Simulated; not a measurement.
# Ba4Bi4Zn3, a composed functional: a self-consistent calculation at fixed positions

Program: an electronic-structure code (development build), plane waves with its own PAW datasets. The cell is a crystal's, with a point defect. It was generated, and needn't be a real material.

## Input

Lengths are in Å, energies in eV and positions fractional. Keys for the starting density, mixing and convergence are left out.

```yaml
crystal:
  lattice:
    - [0.012514, 0.047719, 7.061345]
    - [7.153392, -3.547671, 3.518814]
    - [7.269795, 3.801343, -3.493526]
  atoms:
    - { symbol: Ba, position: [0.290395, 0.063271, 0.658496] }
    - { symbol: Ba, position: [0.716013, 0.91906, 0.348679] }
    - { symbol: Ba, position: [0.198466, 0.658873, 0.069835] }
    - { symbol: Ba, position: [0.786554, 0.347947, 0.920112] }
    - { symbol: Bi, position: [0.290558, 0.818154, 0.406224] }
    - { symbol: Bi, position: [0.714408, 0.175732, 0.59752] }
    - { symbol: Bi, position: [0.211917, 0.396937, 0.82572] }
    - { symbol: Bi, position: [0.78078, 0.594495, 0.178406] }
    - { symbol: Zn, position: [0.241766, 0.508646, 0.496496] }
    - { symbol: Zn, position: [0.74134, 0.503821, 0.496639] }
    - { symbol: Zn, position: [0.229676, 0.072971, 0.961317] }
kpoints:
  mp_grid: { grid: [4, 3, 3], shift: [0.5, 0.0, 0.5] }
magnetization:
  spin_polarized: false
scf:
  occupations: { method: fermi_dirac }
  lower_state_search: "off"
hamiltonian:
  pseudopotentials: { kind: paw }
  xc: { exchange: r2scan, correlation: pbesol }
basis:
  ecutwfc: 500
```

## Result

- Free energy: -83601.2159 eV per cell, -7600.1105 eV per atom (its zero depends on the PAW datasets)
- Energy extrapolated to zero smearing: -83601.1838 eV per cell
- Valence electrons: 136
- k-points at the start of the run: 18
- Spin: not polarised

Electrons near each atom are the smooth valence density's integral over a sphere (radii in Å: Ba 1.40, Bi 1.40, Zn 1.40). The spheres may overlap, only waves up to 11 Å⁻¹ are summed, and the values aren't ionic charges.

| Atom | Electrons |
|---|---|
| Ba 1 | 7.37 |
| Ba 2 | 7.39 |
| Ba 3 | 7.35 |
| Ba 4 | 7.39 |
| Bi 5 | 13.00 |
| Bi 6 | 12.97 |
| Bi 7 | 13.03 |
| Bi 8 | 12.96 |
| Zn 9 | 11.16 |
| Zn 10 | 11.20 |
| Zn 11 | 11.32 |

Long-wave Fourier components of the smooth valence density, as its integral over the cell times exp(-iG·r), in electrons:

| h k l | d, Å | Re | Im |
|---|---|---|---|
| 0 1 1 | 7.208 | 37.3 | -2.77 |
| 0 0 1 | 6.674 | -16.1 | 2.86 |
| 0 1 0 | 6.487 | -16.8 | -3.40 |
| 1 1 0 | 6.349 | -2.17 | -11.4 |
| 1 0 -1 | 6.333 | -1.95 | -11.5 |
| 1 0 0 | 5.140 | 1.33 | -9.93 |
| 1 1 -1 | 5.072 | -6.95 | -8.76 |
| 1 1 1 | 4.239 | -21.6 | -9.71 |
| 1 0 -2 | 4.191 | -23.0 | -10.3 |
| 1 -1 -1 | 4.133 | 23.7 | -9.35 |
| 1 2 0 | 4.107 | 12.2 | -5.82 |
| 0 1 2 | 4.095 | -8.00 | 0.34 |
| 1 2 1 | 3.979 | -3.54 | -7.39 |
| 1 -1 -2 | 3.967 | -0.09 | -9.56 |

This state isn't known to be the ground state.
